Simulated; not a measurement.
# Eu2Zn10, PBE: a self-consistent calculation at fixed positions

Program: an electronic-structure code (development build), plane waves with its own PAW datasets. The cell is a known structure type with other elements put in, at an estimated volume. It was generated, and needn't be a real material.

## Input

Lengths are in Å, energies in eV and positions fractional. Keys for the starting density, mixing and convergence are left out.

```yaml
crystal:
  lattice:
    - [2.68955593, 4.65844434, 4.248921]
    - [-2.68955593, 4.65844434, 0.0]
    - [2.68955593, 4.65844434, -4.248921]
  atoms:
    - { symbol: Eu, position: [0.0, 0.0, 0.0], spin: 7.0 }
    - { symbol: Eu, position: [0.5, 0.0, 0.5], spin: -7.0 }
    - { symbol: Zn, position: [0.0, 0.5, 0.5] }
    - { symbol: Zn, position: [0.5, 0.5, 0.0] }
    - { symbol: Zn, position: [0.0, 0.0, 0.5] }
    - { symbol: Zn, position: [0.5, 0.0, 0.0] }
    - { symbol: Zn, position: [0.25, 0.5, 0.75] }
    - { symbol: Zn, position: [0.75, 0.5, 0.25] }
    - { symbol: Zn, position: [0.16665, 0.3334, 0.16665] }
    - { symbol: Zn, position: [0.66665, 0.3334, 0.66665] }
    - { symbol: Zn, position: [0.3333, 0.6667, 0.3333] }
    - { symbol: Zn, position: [0.8333, 0.6667, 0.8333] }
kpoints:
  mp_grid: { grid: [3, 4, 3], shift: [0.5, 0.0, 0.5] }
magnetization:
  spin_polarized: true
scf:
  occupations: { method: fermi_dirac }
hamiltonian:
  pseudopotentials: { kind: paw }
  xc: pbe
basis:
  ecutwfc: 420
```

## Result

- Free energy: -50726.4906 eV per cell, -4227.2076 eV per atom (its zero depends on the PAW datasets)
- Energy extrapolated to zero smearing: -50726.3496 eV per cell
- Valence electrons: 154
- k-points at the start of the run: 14
- Spin: collinear
- Total spin moment of the cell: about 0.0 μB

Electrons near each atom are the smooth valence density's integral over a sphere (radii in Å: Eu 1.40, Zn 1.40). The spheres may overlap, only waves up to 11 Å⁻¹ are summed, and the values aren't ionic charges. The spin moments are the program's own, from other spheres that don't overlap.

| Atom | Electrons | Spin moment, μB |
|---|---|---|
| Eu 1 | 14.72 | 6.69 |
| Eu 2 | 14.72 | -6.69 |
| Zn 3 | 11.38 | 0.00 |
| Zn 4 | 11.38 | 0.00 |
| Zn 5 | 11.38 | 0.00 |
| Zn 6 | 11.38 | 0.00 |
| Zn 7 | 11.38 | 0.00 |
| Zn 8 | 11.38 | 0.00 |
| Zn 9 | 11.38 | 0.01 |
| Zn 10 | 11.38 | -0.01 |
| Zn 11 | 11.38 | -0.01 |
| Zn 12 | 11.38 | 0.01 |

Long-wave Fourier components of the smooth valence density, as its integral over the cell times exp(-iG·r), in electrons:

| h k l | d, Å | Re | Im |
|---|---|---|---|
| 0 1 0 | 4.658 | -14.7 | 0.01 |
| 1 0 1 | 4.658 | -14.7 | -0.01 |
| 1 1 1 | 4.658 | -14.7 | 0.00 |
| 1 0 -1 | 4.249 | 4.95 | 0.00 |
| 0 0 2 | 3.139 | 20.1 | -0.01 |
| 1 1 -1 | 3.139 | 20.1 | 0.01 |
| 1 -1 -1 | 3.139 | 20.1 | -0.01 |
| 2 0 0 | 3.139 | 20.1 | -0.01 |
| 0 1 2 | 3.139 | 20.1 | 0.00 |
| 2 1 0 | 3.139 | 20.1 | 0.00 |
| 1 -1 1 | 2.690 | 33.2 | 0.02 |
| 1 2 1 | 2.690 | 33.1 | -0.01 |
| 2 1 2 | 2.690 | 33.2 | 0.01 |
| 0 2 0 | 2.329 | 43.5 | 0.01 |

This state isn't known to be the ground state.
